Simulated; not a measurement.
# S2O8Sn3, a composed functional: a self-consistent calculation at fixed positions

Program: an electronic-structure code (development build), plane waves with its own PAW datasets. The cell is a crystal's, with a point defect. It was generated, and needn't be a real material.

## Input

Lengths are in Å, energies in eV and positions fractional. Keys for the starting density, mixing and convergence are left out.

```yaml
crystal:
  lattice:
    - [-3.143146, 0.021776, 5.194269]
    - [3.161672, 0.083854, 5.205387]
    - [3.216482, 6.543292, 0.070987]
  atoms:
    - { symbol: S, position: [0.119505, 0.12112, 0.24924] }
    - { symbol: S, position: [0.849742, 0.902032, 0.74663] }
    - { symbol: O, position: [0.284938, 0.152014, 0.075149] }
    - { symbol: O, position: [0.125697, 0.322067, 0.390929] }
    - { symbol: O, position: [0.259541, 0.780027, 0.41705] }
    - { symbol: O, position: [0.827292, 0.259805, 0.113854] }
    - { symbol: O, position: [0.706879, 0.874134, 0.89334] }
    - { symbol: O, position: [0.834221, 0.713829, 0.592197] }
    - { symbol: O, position: [0.743507, 0.203674, 0.625824] }
    - { symbol: O, position: [0.209382, 0.733427, 0.91504] }
    - { symbol: Sn, position: [0.438642, 0.436095, 0.235217] }
    - { symbol: Sn, position: [0.786639, 0.816213, 0.238321] }
    - { symbol: Sn, position: [0.168397, 0.212377, 0.744215] }
kpoints:
  mp_grid: { grid: [4, 4, 3], shift: [0.5, 0.0, 0.0] }
magnetization:
  spin_polarized: false
scf:
  occupations: { method: gaussian, width: 0.0716 }
  lower_state_search: "off"
hamiltonian:
  pseudopotentials: { kind: paw }
  xc: { exchange: { rpw86: 0.88, b88: 0.12 }, correlation: pbe }
basis:
  ecutwfc: 420
```

## Result

- Free energy: -24610.1403 eV per cell, -1893.0877 eV per atom (its zero depends on the PAW datasets)
- Energy extrapolated to zero smearing: -24610.1300 eV per cell
- Valence electrons: 102
- k-points at the start of the run: 24
- Spin: not polarised

Electrons near each atom are the smooth valence density's integral over a sphere (radii in Å: S 1.32, O 0.95, Sn 1.40). The spheres may overlap, only waves up to 11 Å⁻¹ are summed, and the values aren't ionic charges.

| Atom | Electrons |
|---|---|
| S 1 | 6.96 |
| S 2 | 7.32 |
| O 3 | 5.64 |
| O 4 | 5.62 |
| O 5 | 5.52 |
| O 6 | 5.84 |
| O 7 | 5.83 |
| O 8 | 5.56 |
| O 9 | 5.77 |
| O 10 | 5.57 |
| Sn 11 | 12.00 |
| Sn 12 | 12.00 |
| Sn 13 | 11.97 |

Long-wave Fourier components of the smooth valence density, as its integral over the cell times exp(-iG·r), in electrons:

| h k l | d, Å | Re | Im |
|---|---|---|---|
| 0 0 1 | 6.510 | 2.00 | -11.1 |
| 1 1 0 | 5.199 | -8.83 | 6.89 |
| 0 1 1 | 5.036 | 5.98 | 9.41 |
| 1 0 -1 | 4.986 | -3.51 | -11.0 |
| 1 0 0 | 4.963 | 10.2 | -2.28 |
| 0 1 0 | 4.939 | 8.11 | -5.25 |
| 1 1 1 | 4.103 | 4.35 | -5.24 |
| 1 1 -1 | 4.023 | -3.91 | 6.98 |
| 0 1 2 | 3.429 | -15.7 | 7.78 |
| 1 0 -2 | 3.389 | -16.5 | -2.99 |
| 1 0 1 | 3.368 | -5.26 | 7.28 |
| 0 1 -1 | 3.338 | 4.05 | -9.90 |
| 0 0 2 | 3.255 | -19.0 | -3.63 |
| 1 -1 -1 | 3.152 | 2.33 | 8.11 |

This state isn't known to be the ground state.
